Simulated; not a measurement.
# Dy2Co4, PBE: a self-consistent calculation at fixed positions

Program: an electronic-structure code (development build), plane waves with its own PAW datasets. The cell is a known structure type with other elements put in, then strained and with its atoms displaced. It was generated, and needn't be a real material.

## Input

Lengths are in Å, energies in eV and positions fractional. Keys for the starting density, mixing and convergence are left out.

```yaml
crystal:
  lattice:
    - [-0.000402, 3.491052, 3.487106]
    - [3.494684, -0.000248, 3.486951]
    - [3.494592, 3.490805, -0.000156]
  atoms:
    - { symbol: Dy, position: [0.04593, 0.020266, 0.950791] }
    - { symbol: Dy, position: [0.21954, 0.284392, 0.236107] }
    - { symbol: Co, position: [0.615969, 0.620871, 0.59034] }
    - { symbol: Co, position: [0.192672, 0.515646, 0.626861] }
    - { symbol: Co, position: [0.68601, 0.639344, 0.094861] }
    - { symbol: Co, position: [0.625003, 0.120017, 0.681299] }
kpoints:
  mp_grid: { grid: [5, 5, 5], shift: [0.5, 0.0, 0.5] }
magnetization:
  spin_polarized: true
scf:
  occupations: { method: methfessel_paxton, width: 0.069 }
hamiltonian:
  pseudopotentials: { kind: paw }
  xc: pbe
basis:
  ecutwfc: 420
```

## Result

- Free energy: -41714.0888 eV per cell, -6952.3481 eV per atom (its zero depends on the PAW datasets)
- Energy extrapolated to zero smearing: -41714.0886 eV per cell
- Valence electrons: 108
- k-points at the start of the run: 63
- Spin: collinear
- Total spin moment of the cell: about 13.1 μB

Electrons near each atom are the smooth valence density's integral over a sphere (radii in Å: Dy 1.40, Co 1.39). The spheres may overlap, only waves up to 11 Å⁻¹ are summed, and the values aren't ionic charges. The spin moments are the program's own, from other spheres that don't overlap.

| Atom | Electrons | Spin moment, μB |
|---|---|---|
| Dy 1 | 18.27 | 4.66 |
| Dy 2 | 18.28 | 4.66 |
| Co 3 | 17.04 | 1.05 |
| Co 4 | 17.36 | 0.87 |
| Co 5 | 17.06 | 1.11 |
| Co 6 | 17.32 | 1.03 |

Long-wave Fourier components of the smooth valence density, as its integral over the cell times exp(-iG·r), in electrons:

| h k l | d, Å | Re | Im |
|---|---|---|---|
| 1 0 0 | 4.031 | -3.97 | 0.29 |
| 0 1 0 | 4.031 | -11.6 | -4.25 |
| 0 0 1 | 4.031 | -0.49 | 12.5 |
| 1 1 1 | 4.031 | -11.9 | 0.56 |
| 0 1 1 | 3.495 | 14.6 | 6.94 |
| 1 0 1 | 3.491 | 7.89 | -3.72 |
| 1 1 0 | 3.487 | -10.2 | -4.22 |
| 1 -1 0 | 2.470 | 26.1 | 10.1 |
| 1 1 2 | 2.470 | 19.8 | -5.15 |
| 1 0 -1 | 2.469 | 21.3 | 7.79 |
| 1 2 1 | 2.468 | 16.6 | 0.43 |
| 0 1 -1 | 2.467 | 18.2 | -3.74 |
| 2 1 1 | 2.467 | 18.0 | -13.9 |
| 1 -1 -1 | 2.107 | 20.5 | 7.68 |

This state isn't known to be the ground state. An open f shell has many self-consistent states, and a run often ends in a higher one.
